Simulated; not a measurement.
# Na2Au2O4, a composed functional: a self-consistent calculation at fixed positions

Program: an electronic-structure code (development build), plane waves with its own PAW datasets. The cell matches entry 8101055 of the Crystallography Open Database, at 1.047 times its volume per atom.

## Input

Lengths are in Å, energies in eV and positions fractional. Keys for the starting density, mixing and convergence are left out.

```yaml
crystal:
  lattice:
    - [3.955756, 0.0, 0.0]
    - [1.977878, -5.774311, 0.0]
    - [0.0, 0.0, -5.772788]
  atoms:
    - { symbol: Na, position: [0.312, 0.376, 0.75] }
    - { symbol: Na, position: [0.688, 0.624, 0.25] }
    - { symbol: Au, position: [0.984, 0.032, 0.75] }
    - { symbol: Au, position: [0.016, 0.968, 0.25] }
    - { symbol: O, position: [0.118, 0.764, 0.0] }
    - { symbol: O, position: [0.882, 0.236, 0.5] }
    - { symbol: O, position: [0.882, 0.236, 0.0] }
    - { symbol: O, position: [0.118, 0.764, 0.5] }
kpoints:
  mp_grid: { grid: [5, 3, 3], shift: [0.5, 0.5, 0.0] }
magnetization:
  spin_polarized: false
scf:
  occupations: { method: fermi_dirac }
  lower_state_search: "off"
hamiltonian:
  pseudopotentials: { kind: paw }
  xc: { exchange: { b88: 0.22, slater: 0.78 }, correlation: pbe }
basis:
  ecutwfc: 420
```

## Result

- Free energy: -30855.1082 eV per cell, -3856.8885 eV per atom (its zero depends on the PAW datasets)
- Energy extrapolated to zero smearing: -30855.1080 eV per cell
- Valence electrons: 80
- k-points at the start of the run: 16
- Spin: not polarised

Electrons near each atom are the smooth valence density's integral over a sphere (radii in Å: Na 1.40, Au 1.40, O 0.95). The spheres may overlap, only waves up to 11 Å⁻¹ are summed, and the values aren't ionic charges.

| Atom | Electrons |
|---|---|
| Na 1 | 8.28 |
| Na 2 | 8.28 |
| Au 3 | 18.53 |
| Au 4 | 18.53 |
| O 5 | 5.64 |
| O 6 | 5.64 |
| O 7 | 5.64 |
| O 8 | 5.64 |

Long-wave Fourier components of the smooth valence density, as its integral over the cell times exp(-iG·r), in electrons:

| h k l | d, Å | Re | Im |
|---|---|---|---|
| 0 1 0 | 5.774 | 22.6 | 0.00 |
| 0 1 1 | 4.082 | 16.1 | 0.00 |
| 0 1 -1 | 4.082 | -16.1 | 0.00 |
| 1 0 0 | 3.742 | 36.0 | 0.00 |
| 1 1 0 | 3.742 | 36.0 | 0.00 |
| 1 0 1 | 3.140 | 10.1 | 0.00 |
| 1 0 -1 | 3.140 | -10.1 | 0.00 |
| 1 1 1 | 3.140 | -10.1 | 0.00 |
| 1 1 -1 | 3.140 | 10.1 | 0.00 |
| 0 2 0 | 2.887 | 3.62 | 0.00 |
| 0 0 2 | 2.886 | -18.1 | 0.00 |
| 1 2 0 | 2.759 | 22.0 | 0.00 |
| 1 -1 0 | 2.759 | 22.0 | 0.00 |
| 0 2 1 | 2.582 | -4.54 | 0.00 |

This state isn't known to be the ground state.
